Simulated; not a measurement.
# Rh2, PBEsol: a self-consistent calculation at fixed positions

Program: an electronic-structure code (development build), plane waves with its own PAW datasets. The cell is a known structure type with other elements put in, then strained and with its atoms displaced. It was generated, and needn't be a real material.

## Input

Lengths are in Å, energies in eV and positions fractional. Keys for the starting density, mixing and convergence are left out.

```yaml
crystal:
  lattice:
    - [2.487159, -0.038226, -0.029904]
    - [-1.276684, 2.056024, -0.026698]
    - [-0.048259, -0.077613, 3.881195]
  atoms:
    - { symbol: Rh, position: [0.360577, 0.651428, 0.226447] }
    - { symbol: Rh, position: [0.791158, 0.45356, 0.721003] }
kpoints:
  mp_grid: { grid: [8, 9, 5], shift: [0.5, 0.0, 0.0] }
magnetization:
  spin_polarized: false
scf:
  occupations: { method: fermi_dirac, width: 0.0162 }
  lower_state_search: "off"
hamiltonian:
  pseudopotentials: { kind: paw }
  xc: pbesol
basis:
  ecutwfc: 420
```

## Result

- Free energy: -12673.4076 eV per cell, -6336.7038 eV per atom (its zero depends on the PAW datasets)
- Energy extrapolated to zero smearing: -12673.4068 eV per cell
- Valence electrons: 34
- k-points at the start of the run: 180
- Spin: not polarised

Electrons near each atom are the smooth valence density's integral over a sphere (radii in Å: Rh 1.40). The spheres may overlap, only waves up to 11 Å⁻¹ are summed, and the values aren't ionic charges.

| Atom | Electrons |
|---|---|
| Rh 1 | 18.00 |
| Rh 2 | 18.00 |

Long-wave Fourier components of the smooth valence density, as its integral over the cell times exp(-iG·r), in electrons:

| h k l | d, Å | Re | Im |
|---|---|---|---|
| 0 0 1 | 3.878 | -0.43 | -0.07 |
| 1 -1 0 | 2.152 | -5.78 | 0.85 |
| 1 0 0 | 2.091 | -2.74 | 1.41 |
| 0 1 0 | 2.035 | -10.5 | 3.60 |
| 0 0 2 | 1.939 | -12.0 | -4.11 |
| 1 -1 -1 | 1.882 | -10.5 | 3.38 |
| 1 -1 1 | 1.882 | 11.1 | 0.20 |
| 1 0 -1 | 1.874 | 9.39 | -7.01 |
| 0 1 -1 | 1.833 | -5.74 | 3.10 |
| 1 0 1 | 1.809 | -10.4 | 3.35 |
| 0 1 1 | 1.772 | 6.35 | -1.06 |
| 1 0 -2 | 1.453 | 0.89 | -0.93 |
| 1 -1 -2 | 1.441 | 2.57 | -1.33 |
| 1 -1 2 | 1.440 | 2.40 | 0.44 |

This state isn't known to be the ground state.
